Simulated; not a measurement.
# RbHgN3O6, r2SCAN: a self-consistent calculation at fixed positions

Program: an electronic-structure code (development build), plane waves with its own PAW datasets. The cell is strained, with displaced atoms. It was generated, and needn't be a real material.

## Input

Lengths are in Å, energies in eV and positions fractional. Keys for the starting density, mixing and convergence are left out.

```yaml
crystal:
  lattice:
    - [5.379205, 0.002379, -0.052794]
    - [0.002379, 5.632324, -0.04596]
    - [-0.052794, -0.04596, 5.504294]
  atoms:
    - { symbol: Rb, position: [0.002865, 0.989093, 0.000864] }
    - { symbol: Hg, position: [0.513815, 0.512313, 0.489988] }
    - { symbol: "N", position: [0.985242, 0.49358, 0.485263] }
    - { symbol: "N", position: [0.502578, 0.984037, 0.484451] }
    - { symbol: "N", position: [0.495366, 0.504232, 0.984159] }
    - { symbol: O, position: [0.992663, 0.248929, 0.499691] }
    - { symbol: O, position: [0.009212, 0.764054, 0.507064] }
    - { symbol: O, position: [0.491672, 0.994878, 0.246425] }
    - { symbol: O, position: [0.497842, 0.996181, 0.762162] }
    - { symbol: O, position: [0.249232, 0.488731, 0.992907] }
    - { symbol: O, position: [0.763913, 0.488282, 0.005453] }
kpoints:
  mp_grid: { grid: [4, 3, 3], shift: [0.0, 0.5, 0.0] }
magnetization:
  spin_polarized: false
scf:
  occupations: { method: fermi_dirac, width: 0.0749 }
  lower_state_search: "off"
hamiltonian:
  pseudopotentials: { kind: paw }
  xc: r2scan
basis:
  ecutwfc: 500
```

## Result

- Free energy: -21646.9419 eV per cell, -1967.9038 eV per atom (its zero depends on the PAW datasets)
- Energy extrapolated to zero smearing: -21646.8120 eV per cell
- Valence electrons: 80
- k-points at the start of the run: 19
- Spin: not polarised

Electrons near each atom are the smooth valence density's integral over a sphere (radii in Å: Rb 1.40, Hg 1.40, N 1.02, O 0.95). The spheres may overlap, only waves up to 11 Å⁻¹ are summed, and the values aren't ionic charges.

| Atom | Electrons |
|---|---|
| Rb 1 | 7.46 |
| Hg 2 | 18.46 |
| N 3 | 4.90 |
| N 4 | 5.06 |
| N 5 | 5.13 |
| O 6 | 5.60 |
| O 7 | 5.43 |
| O 8 | 5.71 |
| O 9 | 5.41 |
| O 10 | 5.67 |
| O 11 | 5.49 |

Long-wave Fourier components of the smooth valence density, as its integral over the cell times exp(-iG·r), in electrons:

| h k l | d, Å | Re | Im |
|---|---|---|---|
| 0 1 0 | 5.632 | -14.0 | 1.76 |
| 0 0 1 | 5.503 | -14.0 | -1.14 |
| 1 0 0 | 5.378 | -13.9 | 1.32 |
| 0 1 -1 | 3.969 | 7.14 | -2.26 |
| 0 1 1 | 3.904 | 6.78 | -1.03 |
| 1 1 0 | 3.891 | 7.21 | -3.70 |
| 1 -1 0 | 3.888 | 6.32 | -0.21 |
| 1 0 -1 | 3.884 | 6.35 | -2.47 |
| 1 0 1 | 3.810 | 6.96 | -1.27 |
| 1 1 -1 | 3.216 | 0.36 | 2.88 |
| 1 -1 -1 | 3.180 | 0.39 | -0.43 |
| 1 -1 1 | 3.172 | -0.23 | 0.00 |
| 1 1 1 | 3.139 | -1.62 | 3.20 |
| 0 2 0 | 2.816 | 32.0 | 1.63 |

This state isn't known to be the ground state.
